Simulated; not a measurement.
# Re2Zn3Hg, revPBE: a self-consistent calculation at fixed positions

Program: an electronic-structure code (development build), plane waves with its own PAW datasets. The cell is a crystal's, with a point defect. It was generated, and needn't be a real material.

## Input

Lengths are in Å, energies in eV and positions fractional. Keys for the starting density, mixing and convergence are left out.

```yaml
crystal:
  lattice:
    - [0.0011, 3.620972, 3.627132]
    - [3.617926, 0.004933, 3.623299]
    - [3.619636, 3.618849, 0.003223]
  atoms:
    - { symbol: Re, position: [0.045994, 0.996094, 0.003266] }
    - { symbol: Re, position: [0.261083, 0.265934, 0.293803] }
    - { symbol: Zn, position: [0.652055, 0.720157, 0.531514] }
    - { symbol: Hg, position: [0.066556, 0.612941, 0.653705] }
    - { symbol: Zn, position: [0.626213, 0.650879, 0.089921] }
    - { symbol: Zn, position: [0.608402, 0.139428, 0.640046] }
kpoints:
  mp_grid: { grid: [4, 4, 4], shift: [0.0, 0.0, 0.0] }
magnetization:
  spin_polarized: false
scf:
  occupations: { method: fermi_dirac }
  lower_state_search: "off"
hamiltonian:
  pseudopotentials: { kind: paw }
  xc: revpbe
basis:
  ecutwfc: 420
```

## Result

- Free energy: -45541.0925 eV per cell, -7590.1821 eV per atom (its zero depends on the PAW datasets)
- Energy extrapolated to zero smearing: -45541.0173 eV per cell
- Valence electrons: 86
- k-points at the start of the run: 36
- Spin: not polarised

Electrons near each atom are the smooth valence density's integral over a sphere (radii in Å: Re 1.40, Zn 1.40, Hg 1.40). The spheres may overlap, only waves up to 11 Å⁻¹ are summed, and the values aren't ionic charges.

| Atom | Electrons |
|---|---|
| Re 1 | 13.34 |
| Re 2 | 13.32 |
| Zn 3 | 11.89 |
| Hg 4 | 19.16 |
| Zn 5 | 11.77 |
| Zn 6 | 11.61 |

Long-wave Fourier components of the smooth valence density, as its integral over the cell times exp(-iG·r), in electrons:

| h k l | d, Å | Re | Im |
|---|---|---|---|
| 1 1 1 | 4.183 | 1.41 | -14.7 |
| 1 0 0 | 4.182 | 3.56 | 1.02 |
| 0 0 1 | 4.178 | -8.46 | 6.28 |
| 0 1 0 | 4.176 | -3.21 | 9.60 |
| 1 1 0 | 3.624 | -14.5 | 5.44 |
| 0 1 1 | 3.618 | 0.23 | -1.43 |
| 1 0 1 | 3.617 | -0.67 | 5.69 |
| 2 1 1 | 2.563 | 10.9 | -10.2 |
| 1 0 -1 | 2.561 | 9.49 | -8.03 |
| 1 2 1 | 2.560 | 16.9 | 4.13 |
| 1 1 2 | 2.559 | 15.2 | -12.0 |
| 0 1 -1 | 2.558 | 11.8 | -0.03 |
| 1 -1 0 | 2.557 | 9.79 | -2.12 |
| 2 2 1 | 2.186 | 9.38 | -14.1 |

This state isn't known to be the ground state.
